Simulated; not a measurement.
# ZnCsBr3, HSE06: a self-consistent calculation at fixed positions

Program: an electronic-structure code (development build), plane waves with its own PAW datasets. The cell is a known structure type with other elements put in, then strained and with its atoms displaced. It was generated, and needn't be a real material.

## Input

Lengths are in Å, energies in eV and positions fractional. Keys for the starting density, mixing and convergence are left out.

```yaml
crystal:
  lattice:
    - [5.236488, -0.004462, -0.007756]
    - [-0.004462, 5.276727, -0.043901]
    - [-0.007756, -0.043901, 5.220897]
  atoms:
    - { symbol: Zn, position: [0.475798, 0.499354, 0.512741] }
    - { symbol: Cs, position: [0.03026, 0.973341, 0.012117] }
    - { symbol: Br, position: [0.007308, 0.47217, 0.515894] }
    - { symbol: Br, position: [0.482425, 0.004663, 0.485714] }
    - { symbol: Br, position: [0.514002, 0.503633, 0.978199] }
kpoints:
  mp_grid: { grid: [2, 2, 2], shift: [0, 0, 0] }
magnetization:
  spin_polarized: false
scf:
  occupations: { method: gaussian, width: 0.0514 }
hamiltonian:
  pseudopotentials: { kind: paw }
  xc: hse06
basis:
  ecutwfc: 420
```

## Result

The hybrid ran on the mesh above. Its free energy and density were then corrected to a 4×4×4 mesh, by adding the change that a PBE run showed between the two meshes.

- Free energy: -17356.0065 eV per cell, -3471.2013 eV per atom (its zero depends on the PAW datasets)
- Valence electrons: 42
- k-points at the start of the run: 8
- Spin: not polarised

Electrons near each atom are the smooth valence density's integral over a sphere (radii in Å: Zn 1.40, Cs 1.40, Br 1.40). The spheres may overlap, only waves up to 11 Å⁻¹ are summed, and the values aren't ionic charges.

| Atom | Electrons |
|---|---|
| Zn 1 | 11.02 |
| Cs 2 | 6.70 |
| Br 3 | 6.15 |
| Br 4 | 6.15 |
| Br 5 | 6.16 |

Long-wave Fourier components of the smooth valence density, as its integral over the cell times exp(-iG·r), in electrons:

| h k l | d, Å | Re | Im |
|---|---|---|---|
| 0 1 0 | 5.276 | -9.55 | 0.01 |
| 1 0 0 | 5.237 | -9.48 | -3.09 |
| 0 0 1 | 5.220 | -9.52 | 1.16 |
| 0 1 -1 | 3.742 | 9.23 | 4.04 |
| 1 -1 0 | 3.720 | 9.18 | -0.05 |
| 1 1 0 | 3.713 | 9.33 | 0.09 |
| 1 0 -1 | 3.703 | 9.25 | 2.44 |
| 1 0 1 | 3.692 | 9.20 | 0.71 |
| 0 1 1 | 3.680 | 9.37 | -0.73 |
| 1 1 -1 | 3.046 | 3.62 | -1.96 |
| 1 -1 1 | 3.043 | 3.03 | -1.89 |
| 1 -1 -1 | 3.016 | 3.38 | -3.58 |
| 1 1 1 | 3.006 | 3.27 | -0.28 |
| 0 2 0 | 2.638 | 16.2 | 1.28 |

This state isn't known to be the ground state.
